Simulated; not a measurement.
# Rh4Eu2, a composed functional +U: a self-consistent calculation at fixed positions

Program: an electronic-structure code (development build), plane waves with its own PAW datasets. The cell is a slab in vacuum. It was generated, and needn't be a real material.

## Input

Lengths are in Å, energies in eV and positions fractional. Keys for the starting density, mixing and convergence are left out.

```yaml
crystal:
  lattice:
    - [5.45047, 0.0, 0.0]
    - [2.699889, 4.757319, 0.0]
    - [0.0, 0.0, 19.86330855]
  atoms:
    - { symbol: Rh, position: [0.902409, 0.90008, 0.57207532] }
    - { symbol: Rh, position: [0.924665, 0.394398, 0.56762456] }
    - { symbol: Rh, position: [0.432066, 0.868843, 0.56734816] }
    - { symbol: Rh, position: [0.740467, 0.702898, 0.46273387] }
    - { symbol: Eu, position: [0.040123, 0.075846, 0.42792468] }
    - { symbol: Eu, position: [0.433572, 0.423836, 0.49252331] }
kpoints:
  mp_grid: { grid: [4, 4, 1], shift: [0.0, 0.5, 0.0] }
magnetization:
  spin_polarized: true
scf:
  occupations: { method: gaussian, width: 0.0543 }
hamiltonian:
  pseudopotentials: { kind: paw }
  xc: { exchange: slater, correlation: pbe }
  hubbard:
    projectors: all-electron-ortho-atomic
    sites: [{ species: Eu, l: f, u_eff: 7.14 }]
efield:
  axis: 3
  dipole_correction: true
  amplitude: -0.012
basis:
  ecutwfc: 420
```

## Result

- Free energy: -41891.4943 eV per cell, -6981.9157 eV per atom (its zero depends on the PAW datasets)
- Energy extrapolated to zero smearing: -41891.4884 eV per cell
- Valence electrons: 102
- k-points at the start of the run: 8
- Spin: collinear
- Total spin moment of the cell: about 12.9 μB

Electrons near each atom are the smooth valence density's integral over a sphere (radii in Å: Rh 1.40, Eu 1.40). The spheres may overlap, only waves up to 11 Å⁻¹ are summed, and the values aren't ionic charges. The spin moments are the program's own, from other spheres that don't overlap.

| Atom | Electrons | Spin moment, μB |
|---|---|---|
| Rh 1 | 15.98 | -0.49 |
| Rh 2 | 16.06 | -0.39 |
| Rh 3 | 16.07 | -0.37 |
| Rh 4 | 16.17 | -0.16 |
| Eu 5 | 14.90 | 6.96 |
| Eu 6 | 14.99 | 6.83 |

Long-wave Fourier components of the smooth valence density, as its integral over the cell times exp(-iG·r), in electrons:

| h k l | d, Å | Re | Im |
|---|---|---|---|
| 0 0 1 | 19.863 | -93.8 | 9.27 |
| 0 0 2 | 9.932 | 71.8 | -15.8 |
| 0 0 3 | 6.621 | -42.0 | 17.8 |
| 0 0 4 | 4.966 | 11.9 | -14.8 |
| 0 1 0 | 4.757 | 5.52 | 11.2 |
| 1 0 0 | 4.740 | 10.8 | 14.0 |
| 1 1 0 | 4.719 | -0.86 | -16.0 |
| 0 1 1 | 4.627 | -7.44 | -9.64 |
| 0 1 -1 | 4.627 | 0.42 | -11.1 |
| 1 0 1 | 4.611 | -10.6 | -12.8 |
| 1 0 -1 | 4.611 | -6.32 | -13.1 |
| 1 1 1 | 4.591 | 1.40 | 10.2 |
| 1 1 -1 | 4.591 | 0.67 | 17.6 |
| 0 1 2 | 4.290 | 4.61 | 6.59 |

This state isn't known to be the ground state.
